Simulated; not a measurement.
# Cr4Al2B4, PBE: a self-consistent calculation at fixed positions

Program: an electronic-structure code (development build), plane waves with its own PAW datasets. The cell is a slab in vacuum. It was generated, and needn't be a real material.

## Input

Lengths are in Å, energies in eV and positions fractional. Keys for the starting density, mixing and convergence are left out.

```yaml
crystal:
  lattice:
    - [4.185809, 0.0, 0.0]
    - [0.832762, 5.566962, 0.0]
    - [0.0, 0.0, 16.496119]
  atoms:
    - { symbol: Cr, position: [0.32007, 0.758196, 0.081216] }
    - { symbol: Cr, position: [0.805552, 0.764929, 0.205732] }
    - { symbol: Cr, position: [0.112787, 0.304105, 0.045249] }
    - { symbol: Cr, position: [0.643652, 0.376907, 0.175949] }
    - { symbol: Al, position: [0.725332, 0.044896, 0.070677] }
    - { symbol: Al, position: [0.19776, 0.116701, 0.182562] }
    - { symbol: B, position: [0.643399, 0.453902, 0.032848] }
    - { symbol: B, position: [0.094553, 0.468738, 0.165399] }
    - { symbol: B, position: [0.827008, 0.627169, 0.092415] }
    - { symbol: B, position: [0.321224, 0.702747, 0.217577] }
kpoints:
  mp_grid: { grid: [4, 3, 1], shift: [0.5, 0.0, 0.0] }
magnetization:
  spin_polarized: false
scf:
  occupations: { method: fermi_dirac }
  lower_state_search: "off"
hamiltonian:
  pseudopotentials: { kind: paw }
  xc: pbe
basis:
  ecutwfc: 420
```

## Result

- Free energy: -15204.0942 eV per cell, -1520.4094 eV per atom (its zero depends on the PAW datasets)
- Energy extrapolated to zero smearing: -15203.8974 eV per cell
- Valence electrons: 74
- k-points at the start of the run: 6
- Spin: not polarised

Electrons near each atom are the smooth valence density's integral over a sphere (radii in Å: Cr 1.40, Al 1.40, B 1.15). The spheres may overlap, only waves up to 11 Å⁻¹ are summed, and the values aren't ionic charges.

| Atom | Electrons |
|---|---|
| Cr 1 | 13.64 |
| Cr 2 | 13.87 |
| Cr 3 | 13.68 |
| Cr 4 | 13.89 |
| Al 5 | 2.46 |
| Al 6 | 2.57 |
| B 7 | 3.00 |
| B 8 | 3.40 |
| B 9 | 3.48 |
| B 10 | 2.87 |

Long-wave Fourier components of the smooth valence density, as its integral over the cell times exp(-iG·r), in electrons:

| h k l | d, Å | Re | Im |
|---|---|---|---|
| 0 0 1 | 16.496 | 46.3 | -47.5 |
| 0 0 2 | 8.248 | -1.39 | -46.5 |
| 0 1 0 | 5.567 | -15.0 | 5.42 |
| 0 0 3 | 5.499 | -16.3 | -14.3 |
| 0 1 1 | 5.275 | -1.73 | 8.75 |
| 0 1 -1 | 5.275 | -17.6 | -10.4 |
| 0 1 2 | 4.614 | 4.48 | 0.70 |
| 0 1 -2 | 4.614 | -3.67 | -19.3 |
| 1 0 0 | 4.140 | 1.29 | 2.42 |
| 0 0 4 | 4.124 | 0.87 | 0.89 |
| 1 0 1 | 4.015 | 10.9 | -4.71 |
| 1 0 -1 | 4.015 | -6.63 | -7.32 |
| 0 1 3 | 3.912 | 1.46 | -4.94 |
| 0 1 -3 | 3.912 | 8.39 | -10.1 |

This state isn't known to be the ground state.
